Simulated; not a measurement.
# Si2V6, PBE0: a self-consistent calculation at fixed positions

Program: an electronic-structure code (development build), plane waves with its own PAW datasets. The cell is strained, with displaced atoms. It was generated, and needn't be a real material.

## Input

Lengths are in Å, energies in eV and positions fractional. Keys for the starting density, mixing and convergence are left out.

```yaml
crystal:
  lattice:
    - [4.789315, -0.003165, 0.039515]
    - [-0.003165, 4.818926, -0.024504]
    - [0.039515, -0.024504, 4.81882]
  atoms:
    - { symbol: Si, position: [0.997682, 0.995206, 0.984115] }
    - { symbol: Si, position: [0.49379, 0.489772, 0.507846] }
    - { symbol: V, position: [0.245829, 0.986405, 0.506053] }
    - { symbol: V, position: [0.492274, 0.75455, 0.005389] }
    - { symbol: V, position: [0.739381, 0.991945, 0.495521] }
    - { symbol: V, position: [0.495202, 0.265539, 0.993428] }
    - { symbol: V, position: [0.007145, 0.494568, 0.75847] }
    - { symbol: V, position: [0.98799, 0.510713, 0.243926] }
kpoints:
  mp_grid: { grid: [2, 2, 2], shift: [0, 0, 0] }
magnetization:
  spin_polarized: false
scf:
  occupations: { method: fermi_dirac }
hamiltonian:
  pseudopotentials: { kind: paw }
  xc: pbe0
basis:
  ecutwfc: 420
```

## Result

The hybrid ran on the mesh above. Its free energy and density were then corrected to a 4×4×4 mesh, by adding the change that a PBE run showed between the two meshes.

- Free energy: -18743.3779 eV per cell, -2342.9222 eV per atom (its zero depends on the PAW datasets)
- Valence electrons: 86
- k-points at the start of the run: 8
- Spin: not polarised

Electrons near each atom are the smooth valence density's integral over a sphere (radii in Å: Si 1.40, V 1.40). The spheres may overlap, only waves up to 11 Å⁻¹ are summed, and the values aren't ionic charges.

| Atom | Electrons |
|---|---|
| Si 1 | 3.64 |
| Si 2 | 3.64 |
| V 3 | 12.41 |
| V 4 | 12.41 |
| V 5 | 12.39 |
| V 6 | 12.40 |
| V 7 | 12.43 |
| V 8 | 12.38 |

Long-wave Fourier components of the smooth valence density, as its integral over the cell times exp(-iG·r), in electrons:

| h k l | d, Å | Re | Im |
|---|---|---|---|
| 0 1 0 | 4.819 | -0.76 | 1.80 |
| 0 0 1 | 4.818 | 0.97 | 0.57 |
| 1 0 0 | 4.789 | -0.46 | -0.61 |
| 1 0 1 | 3.425 | -12.3 | -0.57 |
| 0 1 -1 | 3.425 | -18.3 | -1.17 |
| 1 -1 0 | 3.399 | -15.3 | -0.59 |
| 1 1 0 | 3.395 | -14.5 | 0.24 |
| 0 1 1 | 3.390 | -15.1 | -0.93 |
| 1 0 -1 | 3.369 | -15.6 | -0.67 |
| 1 -1 1 | 2.802 | -0.37 | 0.16 |
| 1 1 1 | 2.781 | -0.22 | 0.16 |
| 1 1 -1 | 2.769 | 0.25 | -0.29 |
| 1 -1 -1 | 2.753 | 0.89 | -0.12 |
| 0 2 0 | 2.409 | 14.7 | 3.22 |

This state isn't known to be the ground state.
